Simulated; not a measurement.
# Sn2S6Li4, PBE: a self-consistent calculation at fixed positions

Program: an electronic-structure code (development build), plane waves with its own PAW datasets. The cell is a known structure type with other elements put in, at an estimated volume. It was generated, and needn't be a real material.

## Input

Lengths are in Å, energies in eV and positions fractional. Keys for the starting density, mixing and convergence are left out.

```yaml
crystal:
  lattice:
    - [0.0, 6.87212, 0.0]
    - [5.964532, -3.43606, 0.0]
    - [3.807526, 0.0, -6.346829]
  atoms:
    - { symbol: Sn, position: [0.15932, 0.4856, 0.8429] }
    - { symbol: Sn, position: [0.32628, 0.4856, 0.3429] }
    - { symbol: S, position: [0.18079, 0.20634, 0.7315] }
    - { symbol: S, position: [0.02555, 0.20634, 0.2315] }
    - { symbol: S, position: [0.53428, 0.86988, 0.7212] }
    - { symbol: S, position: [0.3356, 0.86988, 0.2212] }
    - { symbol: S, position: [0.85252, 0.53364, 0.7492] }
    - { symbol: S, position: [0.68112, 0.53364, 0.2492] }
    - { symbol: Li, position: [0.496, 0.122, 0.84] }
    - { symbol: Li, position: [0.626, 0.122, 0.34] }
    - { symbol: Li, position: [0.783, 0.744, 0.897] }
    - { symbol: Li, position: [0.961, 0.744, 0.397] }
kpoints:
  mp_grid: { grid: [3, 4, 3], shift: [0.5, 0.0, 0.5] }
magnetization:
  spin_polarized: false
scf:
  occupations: { method: fermi_dirac }
  lower_state_search: "off"
hamiltonian:
  pseudopotentials: { kind: paw }
  xc: pbe
basis:
  ecutwfc: 420
```

## Result

- Free energy: -18290.4151 eV per cell, -1524.2013 eV per atom (its zero depends on the PAW datasets)
- Energy extrapolated to zero smearing: -18290.4151 eV per cell
- Valence electrons: 76
- k-points at the start of the run: 19
- Spin: not polarised

Electrons near each atom are the smooth valence density's integral over a sphere (radii in Å: Sn 1.40, S 1.32, Li 1.40). The spheres may overlap, only waves up to 11 Å⁻¹ are summed, and the values aren't ionic charges.

| Atom | Electrons |
|---|---|
| Sn 1 | 12.38 |
| Sn 2 | 12.38 |
| S 3 | 5.35 |
| S 4 | 5.35 |
| S 5 | 5.39 |
| S 6 | 5.39 |
| S 7 | 5.42 |
| S 8 | 5.42 |
| Li 9 | 2.85 |
| Li 10 | 2.85 |
| Li 11 | 2.99 |
| Li 12 | 2.99 |

Long-wave Fourier components of the smooth valence density, as its integral over the cell times exp(-iG·r), in electrons:

| h k l | d, Å | Re | Im |
|---|---|---|---|
| 1 0 0 | 5.704 | -0.05 | -15.2 |
| 1 -1 0 | 5.704 | -0.05 | 15.2 |
| 0 1 0 | 5.115 | -19.1 | -0.55 |
| 1 0 1 | 5.018 | 3.90 | 7.83 |
| 1 -1 -1 | 5.018 | -3.90 | 7.83 |
| 1 0 -1 | 3.742 | 4.89 | -6.17 |
| 1 -1 1 | 3.742 | -4.89 | -6.17 |
| 0 1 2 | 3.673 | 7.05 | -13.4 |
| 1 1 1 | 3.441 | -6.71 | -21.8 |
| 1 -2 -1 | 3.441 | 6.71 | -21.8 |
| 2 -1 0 | 3.436 | 22.3 | 0.00 |
| 1 0 2 | 3.189 | 9.92 | 6.05 |
| 1 -1 -2 | 3.189 | 9.92 | -6.05 |
| 0 0 2 | 3.173 | -24.2 | 19.2 |

This state isn't known to be the ground state.
